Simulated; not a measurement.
# Ni2F4, r2SCAN +U: a self-consistent calculation at fixed positions

Program: an electronic-structure code (development build), plane waves with its own PAW datasets. The cell is a known structure type with other elements put in, at an estimated volume. It was generated, and needn't be a real material.

## Input

Lengths are in Å, energies in eV and positions fractional. Keys for the starting density, mixing and convergence are left out.

```yaml
crystal:
  lattice:
    - [4.75438147, 0.0, 0.0]
    - [0.0, 4.75438147, 0.0]
    - [0.0, 0.0, 3.12530063]
  atoms:
    - { symbol: Ni, position: [0.0, 0.0, 0.0], spin: 2.0 }
    - { symbol: Ni, position: [0.5, 0.5, 0.5], spin: -2.0 }
    - { symbol: F, position: [0.304, 0.304, 0.0] }
    - { symbol: F, position: [0.696, 0.696, 0.0] }
    - { symbol: F, position: [0.804, 0.196, 0.5] }
    - { symbol: F, position: [0.196, 0.804, 0.5] }
kpoints:
  mp_grid: { grid: [4, 4, 6], shift: [0.5, 0.5, 0.5] }
magnetization:
  spin_polarized: true
scf:
  occupations: { method: fermi_dirac }
hamiltonian:
  pseudopotentials: { kind: paw }
  xc: r2scan
  hubbard:
    projectors: all-electron-ortho-atomic
    sites: [{ species: Ni, l: d, u_eff: 6.8 }]
basis:
  ecutwfc: 500
```

## Result

- Free energy: -14930.2595 eV per cell, -2488.3766 eV per atom (its zero depends on the PAW datasets)
- Energy extrapolated to zero smearing: -14930.2595 eV per cell
- Valence electrons: 64
- k-points at the start of the run: 18
- Spin: collinear
- Total spin moment of the cell: about 0.0 μB

Electrons near each atom are the smooth valence density's integral over a sphere (radii in Å: Ni 1.38, F 0.96). The spheres may overlap, only waves up to 11 Å⁻¹ are summed, and the values aren't ionic charges. The spin moments are the program's own, from other spheres that don't overlap.

| Atom | Electrons | Spin moment, μB |
|---|---|---|
| Ni 1 | 17.33 | 1.81 |
| Ni 2 | 17.33 | -1.81 |
| F 3 | 6.78 | -0.02 |
| F 4 | 6.78 | -0.02 |
| F 5 | 6.78 | 0.02 |
| F 6 | 6.78 | 0.02 |

Long-wave Fourier components of the smooth valence density, as its integral over the cell times exp(-iG·r), in electrons:

| h k l | d, Å | Re | Im |
|---|---|---|---|
| 1 1 0 | 3.362 | 30.5 | 0.00 |
| 1 -1 0 | 3.362 | 30.5 | 0.00 |
| 0 1 1 | 2.612 | 18.2 | 0.00 |
| 0 1 -1 | 2.612 | 18.2 | 0.00 |
| 1 0 1 | 2.612 | 18.2 | 0.00 |
| 1 0 -1 | 2.612 | 18.2 | 0.00 |
| 0 2 0 | 2.377 | 9.06 | 0.00 |
| 2 0 0 | 2.377 | 9.06 | 0.00 |
| 1 1 1 | 2.289 | -16.3 | 0.00 |
| 1 1 -1 | 2.289 | -16.3 | 0.00 |
| 1 -1 1 | 2.289 | 16.3 | 0.00 |
| 1 -1 -1 | 2.289 | 16.3 | 0.00 |
| 1 2 0 | 2.126 | 10.1 | 0.00 |
| 1 -2 0 | 2.126 | -10.1 | 0.00 |

This state isn't known to be the ground state.
